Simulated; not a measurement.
# Cs4O8Li2V2, LDA: a self-consistent calculation at fixed positions

Program: an electronic-structure code (development build), plane waves with its own PAW datasets. The cell is disordered. It was generated, and needn't be a real material.

## Input

Lengths are in Å, energies in eV and positions fractional. Keys for the starting density, mixing and convergence are left out.

```yaml
crystal:
  lattice:
    - [6.40773, 0.869862, -1.104816]
    - [0.545758, 7.069778, -1.885572]
    - [1.272247, -1.279914, 7.891121]
  atoms:
    - { symbol: Cs, position: [0.106618, 0.925603, 0.314172] }
    - { symbol: Cs, position: [0.535393, 0.174482, 0.64481] }
    - { symbol: O, position: [0.816329, 0.392841, 0.590692] }
    - { symbol: O, position: [0.650441, 0.671541, 0.562343] }
    - { symbol: O, position: [0.35117, 0.022412, 0.093094] }
    - { symbol: O, position: [0.890995, 0.856945, 0.570144] }
    - { symbol: O, position: [0.150851, 0.874988, 0.712554] }
    - { symbol: O, position: [0.637369, 0.720818, 0.332437] }
    - { symbol: Li, position: [0.462116, 0.874558, 0.81644] }
    - { symbol: Li, position: [0.854652, 0.759201, 0.776988] }
    - { symbol: Cs, position: [0.871638, 0.479222, 0.99547] }
    - { symbol: Cs, position: [0.147427, 0.462948, 0.420217] }
    - { symbol: O, position: [0.514227, 0.139221, 0.282702] }
    - { symbol: O, position: [0.485764, 0.782808, 0.094728] }
    - { symbol: V, position: [0.242542, 0.650518, 0.874637] }
    - { symbol: V, position: [0.755516, 0.099646, 0.069241] }
kpoints:
  mp_grid: { grid: [3, 3, 3], shift: [0.0, 0.0, 0.0] }
magnetization:
  spin_polarized: false
scf:
  occupations: { method: fermi_dirac, width: 0.1237 }
  lower_state_search: "off"
hamiltonian:
  pseudopotentials: { kind: paw }
  xc: lda
basis:
  ecutwfc: 420
```

## Result

- Free energy: -32559.4501 eV per cell, -2034.9656 eV per atom (its zero depends on the PAW datasets)
- Energy extrapolated to zero smearing: -32558.8088 eV per cell
- Valence electrons: 116
- k-points at the start of the run: 14
- Spin: not polarised

Electrons near each atom are the smooth valence density's integral over a sphere (radii in Å: Cs 1.40, O 0.95, Li 1.40, V 1.40). The spheres may overlap, only waves up to 11 Å⁻¹ are summed, and the values aren't ionic charges.

| Atom | Electrons |
|---|---|
| Cs 1 | 6.70 |
| Cs 2 | 6.68 |
| O 3 | 5.30 |
| O 4 | 5.22 |
| O 5 | 5.31 |
| O 6 | 5.32 |
| O 7 | 5.32 |
| O 8 | 5.22 |
| Li 9 | 2.84 |
| Li 10 | 2.93 |
| Cs 11 | 6.69 |
| Cs 12 | 6.71 |
| O 13 | 5.34 |
| O 14 | 5.32 |
| V 15 | 11.64 |
| V 16 | 11.58 |

Long-wave Fourier components of the smooth valence density, as its integral over the cell times exp(-iG·r), in electrons:

| h k l | d, Å | Re | Im |
|---|---|---|---|
| 0 0 1 | 7.431 | 2.54 | 0.47 |
| 0 1 0 | 6.535 | 10.2 | 17.6 |
| 1 0 0 | 6.346 | -4.09 | 6.93 |
| 0 1 -1 | 6.296 | 16.1 | 11.5 |
| 1 1 0 | 5.262 | 1.79 | 3.69 |
| 1 0 1 | 5.005 | -1.15 | 2.03 |
| 1 1 -1 | 4.941 | 14.1 | -10.8 |
| 1 0 -1 | 4.664 | -9.13 | -13.6 |
| 0 1 1 | 4.159 | -2.08 | -10.4 |
| 1 -1 1 | 4.111 | -15.7 | 7.37 |
| 1 -1 0 | 4.070 | -18.9 | -1.87 |
| 0 1 -2 | 3.976 | 1.35 | 12.9 |
| 1 1 1 | 3.849 | 3.26 | 9.64 |
| 0 0 2 | 3.715 | 6.20 | -9.42 |

This state isn't known to be the ground state.
